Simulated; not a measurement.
# Cd2Fe4O8, r2SCAN: a self-consistent calculation at fixed positions

Program: an electronic-structure code (development build), plane waves with its own PAW datasets. The cell is a known structure type with other elements put in, at an estimated volume. It was generated, and needn't be a real material.

## Input

Lengths are in Å, energies in eV and positions fractional. Keys for the starting density, mixing and convergence are left out.

```yaml
crystal:
  lattice:
    - [0.0, 4.464157, 4.464157]
    - [4.464157, 0.0, 4.464157]
    - [4.464157, 4.464157, 0.0]
  atoms:
    - { symbol: Cd, position: [0.0, 0.0, 0.0] }
    - { symbol: Cd, position: [0.25, 0.25, 0.25] }
    - { symbol: Fe, position: [0.625, 0.625, 0.625] }
    - { symbol: Fe, position: [0.125, 0.625, 0.625] }
    - { symbol: Fe, position: [0.625, 0.625, 0.125] }
    - { symbol: Fe, position: [0.625, 0.125, 0.625] }
    - { symbol: O, position: [0.38, 0.38, 0.38] }
    - { symbol: O, position: [0.39, 0.87, 0.87] }
    - { symbol: O, position: [0.38, 0.38, 0.86] }
    - { symbol: O, position: [0.87, 0.39, 0.87] }
    - { symbol: O, position: [0.86, 0.38, 0.38] }
    - { symbol: O, position: [0.87, 0.87, 0.87] }
    - { symbol: O, position: [0.38, 0.86, 0.38] }
    - { symbol: O, position: [0.87, 0.87, 0.39] }
kpoints:
  mp_grid: { grid: [4, 4, 4], shift: [0.0, 0.0, 0.0] }
magnetization:
  spin_polarized: false
scf:
  occupations: { method: fermi_dirac }
  lower_state_search: "off"
hamiltonian:
  pseudopotentials: { kind: paw }
  xc: r2scan
total_charge: 2
basis:
  ecutwfc: 500
```

## Result

- Free energy: -39032.2255 eV per cell, -2788.0161 eV per atom (its zero depends on the PAW datasets)
- Energy extrapolated to zero smearing: -39031.7554 eV per cell
- Valence electrons: 150
- k-points at the start of the run: 8
- Spin: not polarised

Electrons near each atom are the smooth valence density's integral over a sphere (radii in Å: Cd 1.40, Fe 1.40, O 0.95). The spheres may overlap, only waves up to 11 Å⁻¹ are summed, and the values aren't ionic charges.

| Atom | Electrons |
|---|---|
| Cd 1 | 19.12 |
| Cd 2 | 19.12 |
| Fe 3 | 15.08 |
| Fe 4 | 15.08 |
| Fe 5 | 15.08 |
| Fe 6 | 15.08 |
| O 7 | 5.52 |
| O 8 | 5.52 |
| O 9 | 5.52 |
| O 10 | 5.52 |
| O 11 | 5.52 |
| O 12 | 5.52 |
| O 13 | 5.52 |
| O 14 | 5.52 |

Long-wave Fourier components of the smooth valence density, as its integral over the cell times exp(-iG·r), in electrons:

| h k l | d, Å | Re | Im |
|---|---|---|---|
| 0 0 1 | 5.155 | -3.95 | 3.95 |
| 0 1 0 | 5.155 | -3.95 | 3.95 |
| 1 0 0 | 5.155 | -3.95 | 3.95 |
| 1 1 1 | 5.155 | -3.95 | -3.95 |
| 0 1 -1 | 3.157 | 27.8 | 0.00 |
| 1 0 -1 | 3.157 | 27.8 | 0.00 |
| 1 1 2 | 3.157 | 27.8 | 0.00 |
| 1 2 1 | 3.157 | 27.8 | 0.00 |
| 1 -1 0 | 3.157 | 27.8 | 0.00 |
| 2 1 1 | 3.157 | 27.8 | 0.00 |
| 0 1 2 | 2.692 | 27.0 | 27.0 |
| 0 2 1 | 2.692 | 27.0 | 27.0 |
| 1 0 2 | 2.692 | 27.0 | 27.0 |
| 1 1 -1 | 2.692 | 27.0 | -27.0 |

This state isn't known to be the ground state.
